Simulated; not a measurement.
# Cs2PbCl6, PBE: a self-consistent calculation at fixed positions

Program: an electronic-structure code (development build), plane waves with its own PAW datasets. The cell is strained, with displaced atoms. It was generated, and needn't be a real material.

## Input

Lengths are in Å, energies in eV and positions fractional. Keys for the starting density, mixing and convergence are left out.

```yaml
crystal:
  lattice:
    - [-0.126051, 5.190654, 5.357069]
    - [5.018923, -0.033825, 5.264844]
    - [4.986106, 5.065611, -0.001007]
  atoms:
    - { symbol: Cs, position: [0.232116, 0.257336, 0.25486] }
    - { symbol: Cs, position: [0.745629, 0.75706, 0.743729] }
    - { symbol: Pb, position: [0.003044, 0.977743, 0.009602] }
    - { symbol: Cl, position: [0.737704, 0.262523, 0.233071] }
    - { symbol: Cl, position: [0.23809, 0.766446, 0.219693] }
    - { symbol: Cl, position: [0.238399, 0.7942, 0.743556] }
    - { symbol: Cl, position: [0.732498, 0.246699, 0.763175] }
    - { symbol: Cl, position: [0.230808, 0.253804, 0.762328] }
    - { symbol: Cl, position: [0.755912, 0.745124, 0.25479] }
kpoints:
  mp_grid: { grid: [3, 3, 3], shift: [0.0, 0.5, 0.0] }
magnetization:
  spin_polarized: false
scf:
  occupations: { method: fermi_dirac }
  lower_state_search: "off"
hamiltonian:
  pseudopotentials: { kind: paw }
  xc: pbe
basis:
  ecutwfc: 420
```

## Result

- Free energy: -29736.1039 eV per cell, -3304.0115 eV per atom (its zero depends on the PAW datasets)
- Energy extrapolated to zero smearing: -29736.1037 eV per cell
- Valence electrons: 74
- k-points at the start of the run: 14
- Spin: not polarised

Electrons near each atom are the smooth valence density's integral over a sphere (radii in Å: Cs 1.40, Pb 1.40, Cl 1.28). The spheres may overlap, only waves up to 11 Å⁻¹ are summed, and the values aren't ionic charges.

| Atom | Electrons |
|---|---|
| Cs 1 | 6.69 |
| Cs 2 | 6.69 |
| Pb 3 | 12.14 |
| Cl 4 | 6.17 |
| Cl 5 | 6.29 |
| Cl 6 | 6.29 |
| Cl 7 | 6.17 |
| Cl 8 | 6.19 |
| Cl 9 | 6.20 |

Long-wave Fourier components of the smooth valence density, as the integral over the cell of the density times exp(-iG·r), in electrons:

| h k l | d, Å | Re | Im |
|---|---|---|---|
| 1 0 0 | 6.104 | 12.8 | -0.07 |
| 0 1 0 | 5.964 | 12.9 | 1.12 |
| 0 0 1 | 5.908 | 13.2 | -0.49 |
| 1 1 1 | 5.905 | 13.9 | 0.67 |
| 1 1 0 | 5.310 | 9.82 | -0.06 |
| 1 0 1 | 5.143 | 10.1 | -1.84 |
| 0 1 1 | 5.063 | 10.2 | 2.05 |
| 2 1 1 | 3.726 | 8.38 | -0.46 |
| 1 0 -1 | 3.697 | 8.16 | 0.40 |
| 1 -1 0 | 3.665 | 8.40 | -3.51 |
| 0 1 -1 | 3.663 | 7.91 | -0.52 |
| 1 2 1 | 3.633 | 8.35 | 4.00 |
| 1 1 2 | 3.554 | 8.36 | -1.99 |
| 2 1 0 | 3.219 | 4.76 | 0.56 |

This state isn't known to be the ground state.
